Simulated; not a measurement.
# CoCl2, PBE: a self-consistent calculation at fixed positions

Program: an electronic-structure code (development build), plane waves with its own PAW datasets. The cell matches entry 9009126 of the Crystallography Open Database, at 1.024 times its volume per atom.

## Input

Lengths are in Å, energies in eV and positions fractional. Keys for the starting density, mixing and convergence are left out.

```yaml
crystal:
  lattice:
    - [1.78631856, 1.03132678, 5.85694741]
    - [-1.78631856, 1.03132678, 5.85694741]
    - [0.0, -2.06266365, 5.85694741]
  atoms:
    - { symbol: Co, position: [0.0, 0.0, 0.0] }
    - { symbol: Cl, position: [0.25, 0.25, 0.25] }
    - { symbol: Cl, position: [0.75, 0.75, 0.75] }
kpoints:
  mp_grid: { grid: [6, 6, 6], shift: [0.5, 0.5, 0.5] }
magnetization:
  spin_polarized: false
scf:
  occupations: { method: fermi_dirac }
  lower_state_search: "off"
hamiltonian:
  pseudopotentials: { kind: paw }
  xc: pbe
basis:
  ecutwfc: 420
```

## Result

- Free energy: -7285.7809 eV per cell, -2428.5936 eV per atom (its zero depends on the PAW datasets)
- Energy extrapolated to zero smearing: -7285.6805 eV per cell
- Valence electrons: 31
- k-points at the start of the run: 28
- Spin: not polarised

Electrons near each atom are the smooth valence density's integral over a sphere (radii in Å: Co 1.39, Cl 1.28). The spheres may overlap, only waves up to 11 Å⁻¹ are summed, and the values aren't ionic charges.

| Atom | Electrons |
|---|---|
| Co 1 | 16.07 |
| Cl 2 | 6.13 |
| Cl 3 | 6.13 |

Long-wave Fourier components of the smooth valence density, as its integral over the cell times exp(-iG·r), in electrons:

| h k l | d, Å | Re | Im |
|---|---|---|---|
| 1 1 1 | 5.857 | 15.4 | 0.00 |
| 0 0 1 | 3.047 | 12.6 | 0.00 |
| 0 1 0 | 3.047 | 12.6 | 0.00 |
| 1 0 0 | 3.047 | 12.6 | 0.00 |
| 2 2 2 | 2.929 | 5.70 | 0.00 |
| 0 1 1 | 2.918 | 5.68 | 0.00 |
| 1 1 0 | 2.918 | 5.68 | 0.00 |
| 1 0 1 | 2.918 | 5.68 | 0.00 |
| 1 2 1 | 2.530 | 16.5 | 0.00 |
| 1 1 2 | 2.530 | 16.5 | 0.00 |
| 2 1 1 | 2.530 | 16.5 | 0.00 |
| 1 2 2 | 2.322 | 10.7 | 0.00 |
| 2 2 1 | 2.322 | 10.7 | 0.00 |
| 2 1 2 | 2.322 | 10.7 | 0.00 |

This state isn't known to be the ground state.
